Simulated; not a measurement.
# Zn4Sr2Sb4, a composed functional: a self-consistent calculation at fixed positions

Program: an electronic-structure code (development build), plane waves with its own PAW datasets. The cell is strained, with displaced atoms. It was generated, and needn't be a real material.

## Input

Lengths are in Å, energies in eV and positions fractional. Keys for the starting density, mixing and convergence are left out.

```yaml
crystal:
  lattice:
    - [6.94355, 4.021232, 0.005496]
    - [-2.305708, 4.005975, -0.0087]
    - [2.331091, 4.003405, 7.904339]
  atoms:
    - { symbol: Zn, position: [0.35408, 0.658654, 0.655355] }
    - { symbol: Zn, position: [0.828187, 0.179709, 0.652137] }
    - { symbol: Zn, position: [0.157899, 0.82771, 0.342911] }
    - { symbol: Zn, position: [0.637707, 0.30393, 0.378249] }
    - { symbol: Sr, position: [0.017969, 0.992742, 0.00253] }
    - { symbol: Sr, position: [0.535841, 0.535695, 0.983701] }
    - { symbol: Sb, position: [0.032423, 0.387943, 0.284766] }
    - { symbol: Sb, position: [0.519069, 0.911201, 0.267573] }
    - { symbol: Sb, position: [0.479262, 0.121698, 0.735759] }
    - { symbol: Sb, position: [0.980215, 0.620687, 0.734263] }
kpoints:
  mp_grid: { grid: [3, 4, 3], shift: [0.5, 0.0, 0.5] }
magnetization:
  spin_polarized: false
scf:
  occupations: { method: fermi_dirac, width: 0.0156 }
  lower_state_search: "off"
hamiltonian:
  pseudopotentials: { kind: paw }
  xc: { exchange: r2scan, correlation: pbe }
basis:
  ecutwfc: 500
```

## Result

- Free energy: -46409.9440 eV per cell, -4640.9944 eV per atom (its zero depends on the PAW datasets)
- Energy extrapolated to zero smearing: -46409.9440 eV per cell
- Valence electrons: 128
- k-points at the start of the run: 19
- Spin: not polarised

Electrons near each atom are the smooth valence density's integral over a sphere (radii in Å: Zn 1.40, Sr 1.40, Sb 1.40). The spheres may overlap, only waves up to 11 Å⁻¹ are summed, and the values aren't ionic charges.

| Atom | Electrons |
|---|---|
| Zn 1 | 11.01 |
| Zn 2 | 11.07 |
| Zn 3 | 11.13 |
| Zn 4 | 10.97 |
| Sr 5 | 7.96 |
| Sr 6 | 8.00 |
| Sb 7 | 13.21 |
| Sb 8 | 13.21 |
| Sb 9 | 13.29 |
| Sb 10 | 13.18 |

Long-wave Fourier components of the smooth valence density, as its integral over the cell times exp(-iG·r), in electrons:

| h k l | d, Å | Re | Im |
|---|---|---|---|
| 0 0 1 | 7.906 | -17.1 | 2.31 |
| 1 0 1 | 7.159 | -2.51 | -2.21 |
| 1 0 0 | 7.151 | -2.61 | -0.11 |
| 0 1 0 | 4.441 | 1.28 | -0.89 |
| 0 1 1 | 4.432 | 1.41 | 0.52 |
| 1 0 2 | 4.408 | 0.91 | 5.39 |
| 1 0 -1 | 4.402 | 4.53 | 1.21 |
| 2 0 1 | 4.012 | -26.5 | -2.37 |
| 1 1 1 | 4.010 | -24.6 | -1.13 |
| 1 -1 0 | 4.000 | -35.5 | -2.45 |
| 0 0 2 | 3.953 | -40.0 | 4.45 |
| 1 1 0 | 3.580 | 11.7 | 3.02 |
| 2 0 2 | 3.580 | 12.3 | -0.10 |
| 2 0 0 | 3.576 | 36.6 | -5.92 |

This state isn't known to be the ground state.
